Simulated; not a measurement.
# Yb2B4, PBE +U: a self-consistent calculation at fixed positions

Program: an electronic-structure code (development build), plane waves with its own PAW datasets. The cell is a known structure type with other elements put in, at an estimated volume. It was generated, and needn't be a real material.

## Input

Lengths are in Å, energies in eV and positions fractional. Keys for the starting density, mixing and convergence are left out.

```yaml
crystal:
  lattice:
    - [0.0, 5.58573862, 0.0]
    - [-1.61246406, 2.79286931, 3.754218]
    - [1.61246406, 2.79286931, 3.754218]
  atoms:
    - { symbol: Yb, position: [0.0, 0.0, 0.0], spin: 1.0 }
    - { symbol: Yb, position: [0.5, 0.5, 0.5], spin: 1.0 }
    - { symbol: B, position: [0.08335, 0.25005, 0.24995], spin: 0.0 }
    - { symbol: B, position: [0.58335, 0.75005, 0.74995], spin: 0.0 }
    - { symbol: B, position: [0.41665, 0.25005, 0.24995], spin: 0.0 }
    - { symbol: B, position: [0.91665, 0.75005, 0.74995], spin: 0.0 }
kpoints:
  mp_grid: { grid: [4, 6, 6], shift: [0.5, 0.0, 0.0] }
magnetization:
  spin_polarized: true
scf:
  occupations: { method: fermi_dirac, width: 0.0161 }
hamiltonian:
  pseudopotentials: { kind: paw }
  xc: pbe
  hubbard:
    projectors: all-electron-ortho-atomic
    sites: [{ species: Yb, l: f, u: 4.73, j: 0.98 }]
basis:
  ecutwfc: 420
```

## Result

- Free energy: -28214.3533 eV per cell, -4702.3922 eV per atom (its zero depends on the PAW datasets)
- Energy extrapolated to zero smearing: -28214.3507 eV per cell
- Valence electrons: 60
- k-points at the start of the run: 72 (the crystal's symmetry wasn't imposed)
- Spin: collinear
- Total spin moment of the cell: about 0.7 μB

Electrons near each atom are the smooth valence density's integral over a sphere (radii in Å: Yb 1.40, B 1.15). The spheres may overlap, only waves up to 11 Å⁻¹ are summed, and the values aren't ionic charges. The spin moments are the program's own, from other spheres that don't overlap.

| Atom | Electrons | Spin moment, μB |
|---|---|---|
| Yb 1 | 22.31 | 0.60 |
| Yb 2 | 22.42 | 0.02 |
| B 3 | 3.05 | 0.00 |
| B 4 | 3.05 | 0.00 |
| B 5 | 3.05 | 0.00 |
| B 6 | 3.05 | 0.00 |

Long-wave Fourier components of the smooth valence density, as its integral over the cell times exp(-iG·r), in electrons:

| h k l | d, Å | Re | Im |
|---|---|---|---|
| 1 0 0 | 4.482 | -0.08 | 0.00 |
| 1 1 1 | 4.482 | -0.08 | 0.00 |
| 0 1 1 | 3.754 | 29.4 | 0.00 |
| 0 0 1 | 2.963 | -0.11 | 0.00 |
| 0 1 0 | 2.963 | -0.11 | 0.00 |
| 1 0 1 | 2.793 | 28.9 | 0.00 |
| 1 1 0 | 2.793 | 28.9 | 0.00 |
| 2 1 1 | 2.793 | 28.9 | 0.00 |
| 1 2 2 | 2.284 | -0.09 | 0.00 |
| 1 -1 -1 | 2.284 | -0.09 | 0.00 |
| 1 0 -1 | 2.241 | 28.0 | 0.00 |
| 1 1 2 | 2.241 | 28.0 | 0.00 |
| 1 2 1 | 2.241 | 28.0 | 0.00 |
| 1 -1 0 | 2.241 | 28.0 | 0.00 |

This state isn't known to be the ground state.
